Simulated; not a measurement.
# Cs2NaVCl6, LDA +U: a self-consistent calculation at fixed positions

Program: an electronic-structure code (development build), plane waves with its own PAW datasets. The cell is a slab in vacuum. It was generated, and needn't be a real material.

## Input

Lengths are in Å, energies in eV and positions fractional. Keys for the starting density, mixing and convergence are left out.

```yaml
crystal:
  lattice:
    - [7.244873, 0.0, 0.0]
    - [3.620086, 6.19487, 0.0]
    - [0.0, 0.0, 21.79457311]
  atoms:
    - { symbol: Cs, position: [0.351707, 0.357969, 0.44568722] }
    - { symbol: Cs, position: [0.009268, 0.096953, 0.60541432] }
    - { symbol: Na, position: [0.670741, 0.745156, 0.52439541] }
    - { symbol: V, position: [0.048106, 0.034199, 0.39000535], spin: 2.0 }
    - { symbol: Cl, position: [0.036072, 0.573811, 0.59431609] }
    - { symbol: Cl, position: [0.88054, 0.854916, 0.44227093] }
    - { symbol: Cl, position: [0.30273, 0.908036, 0.44858622] }
    - { symbol: Cl, position: [0.508021, 0.505257, 0.60999466] }
    - { symbol: Cl, position: [0.469376, 0.082526, 0.60180727] }
    - { symbol: Cl, position: [0.87176, 0.355583, 0.46740885] }
kpoints:
  mp_grid: { grid: [3, 3, 1], shift: [0.0, 0.5, 0.0] }
magnetization:
  spin_polarized: true
scf:
  occupations: { method: fermi_dirac, width: 0.0627 }
hamiltonian:
  pseudopotentials: { kind: paw }
  xc: lda
  hubbard:
    projectors: all-electron-ortho-atomic
    sites: [{ species: V, l: d, u_eff: 1.05 }]
efield:
  axis: 3
  dipole_correction: true
basis:
  ecutwfc: 420
```

## Result

- Free energy: -21609.5884 eV per cell, -2160.9588 eV per atom (its zero depends on the PAW datasets)
- Energy extrapolated to zero smearing: -21609.5617 eV per cell
- Valence electrons: 82
- k-points at the start of the run: 5
- Spin: collinear
- Total spin moment of the cell: about 2.0 μB

Electrons near each atom are the smooth valence density's integral over a sphere (radii in Å: Cs 1.40, Na 1.40, V 1.40, Cl 1.28). The spheres may overlap, only waves up to 11 Å⁻¹ are summed, and the values aren't ionic charges. The spin moments are the program's own, from other spheres that don't overlap.

| Atom | Electrons | Spin moment, μB |
|---|---|---|
| Cs 1 | 6.66 | 0.00 |
| Cs 2 | 6.67 | 0.00 |
| Na 3 | 8.29 | 0.00 |
| V 4 | 12.15 | 2.09 |
| Cl 5 | 6.05 | -0.26 |
| Cl 6 | 6.17 | -0.02 |
| Cl 7 | 6.34 | 0.00 |
| Cl 8 | 6.00 | -0.39 |
| Cl 9 | 6.05 | -0.27 |
| Cl 10 | 6.14 | -0.03 |

Eigenvalues of the Hubbard occupation matrices (spin up; spin down):

- V 4 3d: 0.19 0.25 0.92 0.98 0.99; 0.03 0.06 0.07 0.10 0.16

Long-wave Fourier components of the smooth valence density, as the integral over the cell of the density times exp(-iG·r), in electrons:

| h k l | d, Å | Re | Im |
|---|---|---|---|
| 0 0 1 | 21.795 | -70.4 | 2.22 |
| 0 0 2 | 10.897 | 41.2 | -1.50 |
| 0 0 3 | 7.265 | -7.84 | -2.87 |
| 1 0 0 | 6.255 | 10.2 | -1.31 |
| 1 1 0 | 6.253 | 3.67 | -7.82 |
| 0 1 0 | 6.195 | 10.8 | 0.01 |
| 1 0 1 | 6.012 | -10.7 | -8.17 |
| 1 0 -1 | 6.012 | -4.96 | 7.88 |
| 1 1 1 | 6.011 | -3.28 | 0.68 |
| 1 1 -1 | 6.011 | 1.26 | 13.1 |
| 0 1 1 | 5.959 | -8.40 | -9.51 |
| 0 1 -1 | 5.959 | -7.95 | 6.95 |
| 0 0 4 | 5.449 | -16.2 | 8.82 |
| 1 0 2 | 5.425 | 6.91 | 16.1 |

This state isn't known to be the ground state.
